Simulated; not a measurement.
# SiSc, PBE: a self-consistent calculation at fixed positions

Program: an electronic-structure code (development build), plane waves with its own PAW datasets. The cell is a known structure type with other elements put in, then strained and with its atoms displaced. It was generated, and needn't be a real material.

## Input

Lengths are in Å, energies in eV and positions fractional. Keys for the starting density, mixing and convergence are left out.

```yaml
crystal:
  lattice:
    - [-0.030685, 2.462641, 2.472025]
    - [2.52888, -0.127104, 2.568445]
    - [2.398092, 2.428271, 0.003685]
  atoms:
    - { symbol: Si, position: [0.497737, 0.583565, 0.487728] }
    - { symbol: Sc, position: [0.946036, 0.071051, 0.997704] }
kpoints:
  mp_grid: { grid: [6, 6, 6], shift: [0.5, 0.5, 0.5] }
magnetization:
  spin_polarized: false
scf:
  occupations: { method: fermi_dirac }
  lower_state_search: "off"
hamiltonian:
  pseudopotentials: { kind: paw }
  xc: pbe
basis:
  ecutwfc: 420
```

## Result

- Free energy: -2771.4371 eV per cell, -1385.7186 eV per atom (its zero depends on the PAW datasets)
- Energy extrapolated to zero smearing: -2771.4115 eV per cell
- Valence electrons: 15
- k-points at the start of the run: 108
- Spin: not polarised

Electrons near each atom are the smooth valence density's integral over a sphere (radii in Å: Si 1.40, Sc 1.40). The spheres may overlap, only waves up to 11 Å⁻¹ are summed, and the values aren't ionic charges.

| Atom | Electrons |
|---|---|
| Si 1 | 3.71 |
| Sc 2 | 10.15 |

Long-wave Fourier components of the smooth valence density, as its integral over the cell times exp(-iG·r), in electrons:

| h k l | d, Å | Re | Im |
|---|---|---|---|
| 0 1 0 | 3.025 | 4.84 | -2.21 |
| 1 0 0 | 2.875 | 4.83 | 2.05 |
| 1 1 1 | 2.828 | 5.19 | -0.15 |
| 0 0 1 | 2.821 | 5.13 | 0.01 |
| 1 1 0 | 2.516 | 5.82 | -0.89 |
| 1 0 1 | 2.504 | 5.57 | 1.88 |
| 0 1 1 | 2.474 | 5.25 | -2.43 |
| 1 -1 0 | 1.819 | 2.41 | 2.45 |
| 0 1 -1 | 1.806 | 3.04 | -1.50 |
| 1 2 1 | 1.799 | 2.91 | -1.70 |
| 2 1 1 | 1.744 | 3.11 | 0.84 |
| 1 0 -1 | 1.731 | 2.98 | 1.04 |
| 1 1 2 | 1.706 | 3.07 | -0.21 |
| 1 -1 1 | 1.557 | 2.03 | 2.03 |

This state isn't known to be the ground state.
